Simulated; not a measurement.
# La2Au2Hf2, a composed functional: a self-consistent calculation at fixed positions

Program: an electronic-structure code (development build), plane waves with its own PAW datasets. The cell is a known structure type with other elements put in, then strained and with its atoms displaced. It was generated, and needn't be a real material.

## Input

Lengths are in Å, energies in eV and positions fractional. Keys for the starting density, mixing and convergence are left out.

```yaml
crystal:
  lattice:
    - [4.513942, -0.027411, 0.011865]
    - [-2.280709, 3.880688, -0.07591]
    - [0.021699, -0.14778, 8.297499]
  atoms:
    - { symbol: La, position: [0.967199, 0.968656, 0.981027] }
    - { symbol: La, position: [0.974661, 0.966375, 0.467781] }
    - { symbol: Au, position: [0.356093, 0.668066, 0.266427] }
    - { symbol: Au, position: [0.634861, 0.272247, 0.73813] }
    - { symbol: Hf, position: [0.291377, 0.635902, 0.777928] }
    - { symbol: Hf, position: [0.74115, 0.317311, 0.233532] }
kpoints:
  mp_grid: { grid: [5, 5, 2], shift: [0.5, 0.0, 0.0] }
magnetization:
  spin_polarized: false
scf:
  occupations: { method: fermi_dirac }
  lower_state_search: "off"
hamiltonian:
  pseudopotentials: { kind: paw }
  xc: { exchange: { rpw86: 0.49, rpbe: 0.51 }, correlation: pbe }
basis:
  ecutwfc: 420
```

## Result

- Free energy: -70481.0716 eV per cell, -11746.8453 eV per atom (its zero depends on the PAW datasets)
- Energy extrapolated to zero smearing: -70480.9733 eV per cell
- Valence electrons: 112
- k-points at the start of the run: 26
- Spin: not polarised

Electrons near each atom are the smooth valence density's integral over a sphere (radii in Å: La 1.40, Au 1.40, Hf 1.40). The spheres may overlap, only waves up to 11 Å⁻¹ are summed, and the values aren't ionic charges.

| Atom | Electrons |
|---|---|
| La 1 | 8.41 |
| La 2 | 8.32 |
| Au 3 | 18.25 |
| Au 4 | 18.15 |
| Hf 5 | 24.22 |
| Hf 6 | 24.33 |

Long-wave Fourier components of the smooth valence density, as its integral over the cell times exp(-iG·r), in electrons:

| h k l | d, Å | Re | Im |
|---|---|---|---|
| 0 0 1 | 8.293 | 3.78 | -0.97 |
| 0 0 2 | 4.147 | -56.5 | 7.60 |
| 1 -1 0 | 3.918 | -32.0 | 9.50 |
| 1 0 0 | 3.877 | -12.8 | 2.29 |
| 0 1 0 | 3.865 | -18.9 | -2.52 |
| 1 -1 1 | 3.574 | -4.43 | 4.04 |
| 0 1 -1 | 3.552 | 4.72 | 0.75 |
| 1 0 -1 | 3.531 | -16.3 | 4.14 |
| 1 -1 -1 | 3.513 | -0.26 | -0.67 |
| 1 0 1 | 3.494 | 17.4 | -5.47 |
| 0 1 1 | 3.456 | -8.91 | 0.14 |
| 1 -1 2 | 2.881 | 32.2 | -5.09 |
| 0 1 -2 | 2.879 | 42.6 | 7.01 |
| 1 0 -2 | 2.852 | 14.0 | -0.24 |

This state isn't known to be the ground state.
